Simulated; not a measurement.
# HgTb, a composed functional: a self-consistent calculation at fixed positions

Program: an electronic-structure code (development build), plane waves with its own PAW datasets. The cell matches entry 1537653 of the Crystallography Open Database, at 1.024 times its volume per atom.

## Input

Lengths are in Å, energies in eV and positions fractional. Keys for the starting density, mixing and convergence are left out.

```yaml
crystal:
  lattice:
    - [3.706771, 0.0, 0.0]
    - [0.0, 3.706771, 0.0]
    - [0.0, 0.0, 3.706771]
  atoms:
    - { symbol: Hg, position: [0.0, 0.0, 0.0] }
    - { symbol: Tb, position: [0.5, 0.5, 0.5], spin: 6.0 }
kpoints:
  mp_grid: { grid: [3, 3, 3], shift: [0, 0, 0] }
magnetization:
  spin_polarized: true
scf:
  occupations: { method: fermi_dirac }
hamiltonian:
  pseudopotentials: { kind: paw }
  xc:
    exchange: hjs_pbesol
    correlation: pbesol
    exx: { coeff: 0.323, omega: 0.293 }
basis:
  ecutwfc: 420
```

## Result

The hybrid ran on the mesh above. Its free energy and density were then corrected to a 5×5×5 mesh, by adding the change that a PBEsol run showed between the two meshes.

- Free energy: -23597.2306 eV per cell, -11798.6153 eV per atom (its zero depends on the PAW datasets)
- Valence electrons: 39
- k-points at the start of the run: 4
- Spin: collinear
- Total spin moment of the cell: about 6.5 μB

Electrons near each atom are the smooth valence density's integral over a sphere (radii in Å: Hg 1.40, Tb 1.40). The spheres may overlap, only waves up to 11 Å⁻¹ are summed, and the values aren't ionic charges. The spin moments are the program's own, from other spheres that don't overlap.

| Atom | Electrons | Spin moment, μB |
|---|---|---|
| Hg 1 | 18.73 | 0.06 |
| Tb 2 | 16.60 | 6.15 |

Long-wave Fourier components of the smooth valence density, as its integral over the cell times exp(-iG·r), in electrons:

| h k l | d, Å | Re | Im |
|---|---|---|---|
| 0 0 1 | 3.707 | 1.40 | 0.00 |
| 0 1 0 | 3.707 | 1.40 | 0.00 |
| 1 0 0 | 3.707 | 1.40 | 0.00 |
| 0 1 1 | 2.621 | 21.2 | 0.00 |
| 0 1 -1 | 2.621 | 21.2 | 0.00 |
| 1 0 1 | 2.621 | 21.2 | 0.00 |
| 1 0 -1 | 2.621 | 21.2 | 0.00 |
| 1 1 0 | 2.621 | 21.2 | 0.00 |
| 1 -1 0 | 2.621 | 21.2 | 0.00 |
| 1 1 1 | 2.140 | 0.12 | 0.00 |
| 1 1 -1 | 2.140 | 0.12 | 0.00 |
| 1 -1 1 | 2.140 | 0.12 | 0.00 |
| 1 -1 -1 | 2.140 | 0.12 | 0.00 |
| 0 0 2 | 1.853 | 13.6 | 0.00 |

This state isn't known to be the ground state. An open f shell has many self-consistent states, and a run often ends in a higher one.
